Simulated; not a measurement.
# BiB, PBE with spin-orbit coupling: a self-consistent calculation at fixed positions

Program: an electronic-structure code (development build), plane waves with its own PAW datasets. The cell is a known structure type with other elements put in, at an estimated volume. It was generated, and needn't be a real material.

## Input

Lengths are in Å, energies in eV and positions fractional. Keys for the starting density, mixing and convergence are left out.

```yaml
crystal:
  lattice:
    - [0.0, 2.712343, 2.712343]
    - [2.712343, 0.0, 2.712343]
    - [2.712343, 2.712343, 0.0]
  atoms:
    - { symbol: Bi, position: [0.0, 0.0, 0.0] }
    - { symbol: B, position: [0.5, 0.5, 0.5] }
kpoints:
  mp_grid: { grid: [6, 6, 6], shift: [0.0, 0.0, 0.0] }
magnetization:
  noncollinear: true
  spin_orbit: true
scf:
  occupations: { method: fermi_dirac, width: 0.028 }
hamiltonian:
  pseudopotentials: { kind: paw_fr }
  xc: pbe
basis:
  ecutwfc: 420
```

## Result

- Free energy: -12591.7032 eV per cell, -6295.8516 eV per atom (its zero depends on the PAW datasets)
- Energy extrapolated to zero smearing: -12591.7009 eV per cell
- Valence electrons: 18
- k-points at the start of the run: 16
- Spin: spinor wavefunctions, with every site's spin moment under 0.01 μB

Electrons near each atom are the smooth valence density's integral over a sphere (radii in Å: Bi 1.40, B 1.15). The spheres may overlap, only waves up to 11 Å⁻¹ are summed, and the values aren't ionic charges.

| Atom | Electrons |
|---|---|
| Bi 1 | 12.81 |
| B 2 | 2.33 |

Long-wave Fourier components of the smooth valence density, as its integral over the cell times exp(-iG·r), in electrons:

| h k l | d, Å | Re | Im |
|---|---|---|---|
| 0 0 1 | 3.132 | 6.84 | 0.00 |
| 0 1 0 | 3.132 | 6.84 | 0.00 |
| 1 0 0 | 3.132 | 6.84 | 0.00 |
| 1 1 1 | 3.132 | 6.84 | 0.00 |
| 0 1 1 | 2.712 | 8.09 | 0.00 |
| 1 0 1 | 2.712 | 8.09 | 0.00 |
| 1 1 0 | 2.712 | 8.09 | 0.00 |
| 0 1 -1 | 1.918 | 4.34 | 0.00 |
| 1 0 -1 | 1.918 | 4.34 | 0.00 |
| 1 1 2 | 1.918 | 4.34 | 0.00 |
| 1 2 1 | 1.918 | 4.34 | 0.00 |
| 1 -1 0 | 1.918 | 4.34 | 0.00 |
| 2 1 1 | 1.918 | 4.34 | 0.00 |
| 0 1 2 | 1.636 | 2.71 | 0.00 |

This state isn't known to be the ground state.
